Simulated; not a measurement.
# W2Se4, PBE: a self-consistent calculation at fixed positions

Program: an electronic-structure code (development build), plane waves with its own PAW datasets. The cell matches entry 9009146 of the Crystallography Open Database, at 1.000 times its volume per atom.

## Input

Lengths are in Å, energies in eV and positions fractional. Keys for the starting density, mixing and convergence are left out.

```yaml
crystal:
  lattice:
    - [1.645033, 2.849278, 0.0]
    - [-1.645033, 2.849278, 0.0]
    - [0.0, 0.0, 12.970263]
  atoms:
    - { symbol: W, position: [0.33333, 0.33334, 0.25] }
    - { symbol: W, position: [0.66666, 0.66667, 0.75] }
    - { symbol: Se, position: [0.33333, 0.33334, 0.621] }
    - { symbol: Se, position: [0.66666, 0.66667, 0.121] }
    - { symbol: Se, position: [0.33333, 0.33334, 0.879] }
    - { symbol: Se, position: [0.66667, 0.66667, 0.379] }
kpoints:
  mp_grid: { grid: [6, 6, 2], shift: [0.0, 0.0, 0.5] }
magnetization:
  spin_polarized: false
scf:
  occupations: { method: fermi_dirac }
  lower_state_search: "off"
hamiltonian:
  pseudopotentials: { kind: paw }
  xc: pbe
basis:
  ecutwfc: 420
```

## Result

- Free energy: -42649.2069 eV per cell, -7108.2012 eV per atom (its zero depends on the PAW datasets)
- Energy extrapolated to zero smearing: -42649.2065 eV per cell
- Valence electrons: 92
- k-points at the start of the run: 7
- Spin: not polarised

Electrons near each atom are the smooth valence density's integral over a sphere (radii in Å: W 1.40, Se 1.40). The spheres may overlap, only waves up to 11 Å⁻¹ are summed, and the values aren't ionic charges.

| Atom | Electrons |
|---|---|
| W 1 | 12.61 |
| W 2 | 12.61 |
| Se 3 | 15.26 |
| Se 4 | 15.26 |
| Se 5 | 15.26 |
| Se 6 | 15.26 |

Long-wave Fourier components of the smooth valence density, as its integral over the cell times exp(-iG·r), in electrons:

| h k l | d, Å | Re | Im |
|---|---|---|---|
| 0 0 2 | 6.485 | -21.0 | 0.00 |
| 0 0 4 | 3.243 | -29.5 | 0.00 |
| 0 1 0 | 2.849 | -27.9 | 0.00 |
| 1 0 0 | 2.849 | -27.9 | 0.00 |
| 1 1 0 | 2.849 | -27.9 | 0.00 |
| 0 1 1 | 2.783 | 13.1 | 0.00 |
| 0 1 -1 | 2.783 | -13.1 | 0.00 |
| 1 0 1 | 2.783 | 13.1 | 0.00 |
| 1 0 -1 | 2.783 | -13.1 | 0.00 |
| 1 1 1 | 2.783 | -13.1 | 0.00 |
| 1 1 -1 | 2.783 | 13.1 | 0.00 |
| 0 1 2 | 2.609 | 5.06 | 0.00 |
| 0 1 -2 | 2.609 | 5.06 | 0.00 |
| 1 0 2 | 2.609 | 5.06 | 0.00 |

This state isn't known to be the ground state.
